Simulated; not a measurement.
# AlO2, PBE: a self-consistent calculation at fixed positions

Program: an electronic-structure code (development build), plane waves with its own PAW datasets. The system is an isolated atom, molecule or cluster in a periodic box.

## Input

Lengths are in Å, energies in eV and positions fractional. Keys for the starting density, mixing and convergence are left out.

```yaml
crystal:
  lattice:
    - [12.63137, 0.0, 0.0]
    - [0.0, 12.952595, 0.0]
    - [0.0, 0.0, 13.82804]
  atoms:
    - { symbol: Al, position: [0.461923177, 0.517933943, 0.521415179] }
    - { symbol: O, position: [0.538076823, 0.450467461, 0.578051384] }
    - { symbol: O, position: [0.514387051, 0.549532539, 0.421948616] }
kpoints:
  mp_grid: { grid: [1, 1, 1], shift: [0.0, 0.0, 0.0] }
magnetization:
  spin_polarized: false
scf:
  occupations: { method: gaussian, width: 0.0674 }
  lower_state_search: "off"
hamiltonian:
  pseudopotentials: { kind: paw }
  xc: pbe
basis:
  ecutwfc: 420
```

## Result

- Free energy: -1666.1390 eV per cell, -555.3797 eV per atom (its zero depends on the PAW datasets)
- Energy extrapolated to zero smearing: -1666.1199 eV per cell
- Valence electrons: 15
- k-points at the start of the run: 1
- Spin: not polarised

Electrons near each atom are the smooth valence density's integral over a sphere (radii in Å: Al 1.40, O 0.95). The spheres may overlap, only waves up to 11 Å⁻¹ are summed, and the values aren't ionic charges.

| Atom | Electrons |
|---|---|
| Al 1 | 4.59 |
| O 2 | 5.59 |
| O 3 | 5.53 |

Long-wave Fourier components of the smooth valence density, as its integral over the cell times exp(-iG·r), in electrons:

| h k l | d, Å | Re | Im |
|---|---|---|---|
| 0 0 1 | 13.828 | -13.1 | 0.24 |
| 0 1 0 | 12.953 | -13.9 | 0.18 |
| 1 0 0 | 12.631 | -14.3 | 1.71 |
| 0 1 1 | 9.453 | 14.0 | -0.39 |
| 0 1 -1 | 9.453 | 10.4 | 0.05 |
| 1 0 1 | 9.326 | 12.1 | -1.61 |
| 1 0 -1 | 9.326 | 12.9 | -1.32 |
| 1 1 0 | 9.043 | 13.6 | -1.81 |
| 1 -1 0 | 9.043 | 13.0 | -1.39 |
| 1 1 1 | 7.568 | -13.2 | 1.98 |
| 1 1 -1 | 7.568 | -10.5 | 1.14 |
| 1 -1 1 | 7.568 | -9.26 | 1.04 |
| 1 -1 -1 | 7.568 | -13.5 | 1.32 |
| 0 0 2 | 6.914 | 8.15 | -0.37 |

This state isn't known to be the ground state.
